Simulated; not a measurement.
# AgZn, r2SCAN: a self-consistent calculation at fixed positions

Program: an electronic-structure code (development build), plane waves with its own PAW datasets. The cell is a known structure type with other elements put in, then strained and with its atoms displaced. It was generated, and needn't be a real material.

## Input

Lengths are in Å, energies in eV and positions fractional. Keys for the starting density, mixing and convergence are left out.

```yaml
crystal:
  lattice:
    - [3.187556, -0.025853, -0.038103]
    - [-0.025853, 3.100564, 0.003321]
    - [-0.038103, 0.003321, 3.16228]
  atoms:
    - { symbol: Ag, position: [0.547723, 0.430562, 0.522937] }
    - { symbol: Zn, position: [0.01976, 0.995997, 0.012349] }
kpoints:
  mp_grid: { grid: [6, 6, 6], shift: [0.5, 0.5, 0.0] }
magnetization:
  spin_polarized: false
scf:
  occupations: { method: fermi_dirac, width: 0.0816 }
  lower_state_search: "off"
hamiltonian:
  pseudopotentials: { kind: paw }
  xc: r2scan
basis:
  ecutwfc: 500
```

## Result

- Free energy: -10929.5913 eV per cell, -5464.7957 eV per atom (its zero depends on the PAW datasets)
- Energy extrapolated to zero smearing: -10929.5852 eV per cell
- Valence electrons: 31
- k-points at the start of the run: 108
- Spin: not polarised

Electrons near each atom are the smooth valence density's integral over a sphere (radii in Å: Ag 1.40, Zn 1.40). The spheres may overlap, only waves up to 11 Å⁻¹ are summed, and the values aren't ionic charges.

| Atom | Electrons |
|---|---|
| Ag 1 | 18.22 |
| Zn 2 | 11.37 |

Long-wave Fourier components of the smooth valence density, as its integral over the cell times exp(-iG·r), in electrons:

| h k l | d, Å | Re | Im |
|---|---|---|---|
| 1 0 0 | 3.187 | -3.94 | 2.82 |
| 0 0 1 | 3.162 | -4.31 | 1.22 |
| 0 1 0 | 3.100 | -3.13 | -5.28 |
| 1 0 -1 | 2.272 | 16.7 | -1.84 |
| 1 -1 0 | 2.240 | 14.0 | -7.48 |
| 1 0 1 | 2.218 | 15.4 | -5.46 |
| 0 1 1 | 2.216 | 16.0 | 2.37 |
| 0 1 -1 | 2.212 | 14.8 | 5.89 |
| 1 1 0 | 2.204 | 16.2 | 0.60 |
| 1 -1 -1 | 1.844 | -0.20 | 3.72 |
| 1 1 -1 | 1.821 | -1.09 | -2.15 |
| 1 -1 1 | 1.813 | 1.13 | 4.25 |
| 1 1 1 | 1.795 | -1.37 | -0.97 |
| 2 0 0 | 1.593 | 9.78 | -4.52 |

This state isn't known to be the ground state.
